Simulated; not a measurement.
# Hf4, a composed functional: a self-consistent calculation at fixed positions

Program: an electronic-structure code (development build), plane waves with its own PAW datasets. The cell is disordered. It was generated, and needn't be a real material.

## Input

Lengths are in Å, energies in eV and positions fractional. Keys for the starting density, mixing and convergence are left out.

```yaml
crystal:
  lattice:
    - [4.318916, 0.303323, 0.563123]
    - [0.182249, 4.678635, -0.036044]
    - [0.365669, 0.579401, 5.290051]
  atoms:
    - { symbol: Hf, position: [0.670435, 0.835175, 0.152077] }
    - { symbol: Hf, position: [0.023972, 0.729677, 0.606942] }
    - { symbol: Hf, position: [0.595338, 0.298342, 0.519961] }
    - { symbol: Hf, position: [0.257905, 0.390829, 0.06341] }
kpoints:
  mp_grid: { grid: [4, 4, 4], shift: [0.5, 0.0, 0.0] }
magnetization:
  spin_polarized: false
scf:
  occupations: { method: fermi_dirac, width: 0.0671 }
  lower_state_search: "off"
hamiltonian:
  pseudopotentials: { kind: paw }
  xc: { exchange: r2scan, correlation: pbesol }
basis:
  ecutwfc: 500
```

## Result

- Free energy: -62977.2253 eV per cell, -15744.3063 eV per atom (its zero depends on the PAW datasets)
- Energy extrapolated to zero smearing: -62977.1938 eV per cell
- Valence electrons: 104
- k-points at the start of the run: 32
- Spin: not polarised

Electrons near each atom are the smooth valence density's integral over a sphere (radii in Å: Hf 1.40). The spheres may overlap, only waves up to 11 Å⁻¹ are summed, and the values aren't ionic charges.

| Atom | Electrons |
|---|---|
| Hf 1 | 23.94 |
| Hf 2 | 23.86 |
| Hf 3 | 23.95 |
| Hf 4 | 23.87 |

Long-wave Fourier components of the smooth valence density, as its integral over the cell times exp(-iG·r), in electrons:

| h k l | d, Å | Re | Im |
|---|---|---|---|
| 0 0 1 | 5.204 | -6.21 | -10.3 |
| 0 1 0 | 4.639 | -15.0 | 5.73 |
| 1 0 0 | 4.258 | -7.67 | 6.12 |
| 1 0 1 | 3.663 | 1.59 | 1.33 |
| 0 1 1 | 3.617 | -1.23 | -2.91 |
| 0 1 -1 | 3.327 | 0.35 | 5.87 |
| 1 1 0 | 3.285 | -14.4 | 45.1 |
| 1 1 1 | 3.084 | -40.2 | 9.23 |
| 1 0 -1 | 3.021 | -10.9 | -30.9 |
| 1 -1 0 | 3.008 | 10.7 | -5.49 |
| 1 -1 1 | 2.703 | 50.0 | 32.0 |
| 0 0 2 | 2.602 | 24.2 | -44.8 |
| 1 1 -1 | 2.547 | -24.0 | -27.6 |
| 1 -1 -1 | 2.515 | -4.41 | 57.1 |

This state isn't known to be the ground state.
